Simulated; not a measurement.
# Bi2YIO4, PBE: a self-consistent calculation at fixed positions

Program: an electronic-structure code (development build), plane waves with its own PAW datasets. The cell is strained, with displaced atoms. It was generated, and needn't be a real material.

## Input

Lengths are in Å, energies in eV and positions fractional. Keys for the starting density, mixing and convergence are left out.

```yaml
crystal:
  lattice:
    - [3.892547, 0.012439, -0.011297]
    - [0.012439, 3.809666, -0.010543]
    - [-0.027686, -0.025837, 9.385056]
  atoms:
    - { symbol: Bi, position: [0.472547, 0.507928, 0.711909] }
    - { symbol: Bi, position: [0.536004, 0.522464, 0.232816] }
    - { symbol: "Y", position: [0.993772, 0.009403, 0.982782] }
    - { symbol: I, position: [0.029551, 0.03181, 0.531212] }
    - { symbol: O, position: [0.519194, 0.038063, 0.853167] }
    - { symbol: O, position: [0.04716, 0.549017, 0.868117] }
    - { symbol: O, position: [0.47463, 0.027896, 0.149072] }
    - { symbol: O, position: [0.982018, 0.461797, 0.114302] }
kpoints:
  mp_grid: { grid: [5, 5, 2], shift: [0.5, 0.0, 0.0] }
magnetization:
  spin_polarized: false
scf:
  occupations: { method: fermi_dirac }
  lower_state_search: "off"
hamiltonian:
  pseudopotentials: { kind: paw }
  xc: pbe
basis:
  ecutwfc: 420
```

## Result

- Free energy: -38427.4819 eV per cell, -4803.4352 eV per atom (its zero depends on the PAW datasets)
- Energy extrapolated to zero smearing: -38427.4819 eV per cell
- Valence electrons: 82
- k-points at the start of the run: 26
- Spin: not polarised

Electrons near each atom are the smooth valence density's integral over a sphere (radii in Å: Bi 1.40, Y 1.40, I 1.40, O 0.95). The spheres may overlap, only waves up to 11 Å⁻¹ are summed, and the values aren't ionic charges.

| Atom | Electrons |
|---|---|
| Bi 1 | 12.71 |
| Bi 2 | 13.00 |
| Y 3 | 9.25 |
| I 4 | 15.18 |
| O 5 | 5.69 |
| O 6 | 5.72 |
| O 7 | 5.78 |
| O 8 | 5.76 |

Long-wave Fourier components of the smooth valence density, as the integral over the cell of the density times exp(-iG·r), in electrons:

| h k l | d, Å | Re | Im |
|---|---|---|---|
| 0 0 1 | 9.385 | 7.89 | 4.34 |
| 0 0 2 | 4.692 | -3.41 | -10.7 |
| 1 0 0 | 3.892 | -0.53 | -2.61 |
| 0 1 0 | 3.810 | -0.51 | -2.72 |
| 1 0 -1 | 3.603 | -6.78 | -1.04 |
| 1 0 1 | 3.588 | 1.75 | 5.60 |
| 0 1 -1 | 3.537 | -4.21 | -1.81 |
| 0 1 1 | 3.523 | -4.90 | 3.37 |
| 0 0 3 | 3.128 | -15.6 | 8.49 |
| 1 0 -2 | 3.005 | 31.9 | -4.09 |
| 1 0 2 | 2.987 | 31.1 | 0.43 |
| 0 1 -2 | 2.966 | 28.3 | -5.88 |
| 0 1 2 | 2.950 | 23.3 | -0.79 |
| 1 1 0 | 2.731 | 11.3 | -2.80 |

This state isn't known to be the ground state.
